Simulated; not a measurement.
# Ge2KRu2, PBE: a self-consistent calculation at fixed positions

Program: an electronic-structure code (development build), plane waves with its own PAW datasets. The cell is a known structure type with other elements put in, then strained and with its atoms displaced. It was generated, and needn't be a real material.

## Input

Lengths are in Å, energies in eV and positions fractional. Keys for the starting density, mixing and convergence are left out.

```yaml
crystal:
  lattice:
    - [0.018728, 4.399366, 0.047867]
    - [4.472208, 0.018728, 0.056413]
    - [2.179701, 2.153243, -5.156002]
  atoms:
    - { symbol: Ge, position: [0.383653, 0.368697, 0.239687] }
    - { symbol: Ge, position: [0.60742, 0.623741, 0.75181] }
    - { symbol: K, position: [0.989736, 0.99159, 0.998121] }
    - { symbol: Ru, position: [0.743133, 0.250066, 0.499673] }
    - { symbol: Ru, position: [0.241459, 0.75078, 0.501635] }
kpoints:
  mp_grid: { grid: [5, 4, 4], shift: [0.0, 0.0, 0.5] }
magnetization:
  spin_polarized: false
scf:
  occupations: { method: fermi_dirac }
  lower_state_search: "off"
hamiltonian:
  pseudopotentials: { kind: paw }
  xc: pbe
basis:
  ecutwfc: 420
```

## Result

- Free energy: -21884.8574 eV per cell, -4376.9715 eV per atom (its zero depends on the PAW datasets)
- Energy extrapolated to zero smearing: -21884.7839 eV per cell
- Valence electrons: 69
- k-points at the start of the run: 40
- Spin: not polarised

Electrons near each atom are the smooth valence density's integral over a sphere (radii in Å: Ge 1.40, K 1.40, Ru 1.40). The spheres may overlap, only waves up to 11 Å⁻¹ are summed, and the values aren't ionic charges.

| Atom | Electrons |
|---|---|
| Ge 1 | 13.07 |
| Ge 2 | 13.11 |
| K 3 | 7.90 |
| Ru 4 | 14.98 |
| Ru 5 | 14.98 |

Long-wave Fourier components of the smooth valence density, as its integral over the cell times exp(-iG·r), in electrons:

| h k l | d, Å | Re | Im |
|---|---|---|---|
| 0 0 1 | 5.206 | -18.8 | 0.22 |
| 0 1 0 | 4.146 | -9.22 | -0.03 |
| 1 0 0 | 4.083 | -10.6 | -0.06 |
| 0 1 1 | 4.071 | -10.5 | -0.43 |
| 1 0 1 | 4.021 | -8.68 | -0.34 |
| 1 1 1 | 3.148 | 4.86 | 1.40 |
| 1 -1 0 | 3.123 | 4.90 | -0.88 |
| 0 1 -1 | 2.776 | 17.5 | 0.16 |
| 1 0 -1 | 2.753 | 15.8 | 0.25 |
| 1 1 0 | 2.734 | 23.3 | 1.40 |
| 0 1 2 | 2.709 | 16.4 | 1.24 |
| 1 0 2 | 2.697 | 17.3 | 1.44 |
| 1 -1 1 | 2.681 | 20.6 | 0.89 |
| 1 -1 -1 | 2.675 | 24.1 | 0.89 |

This state isn't known to be the ground state.
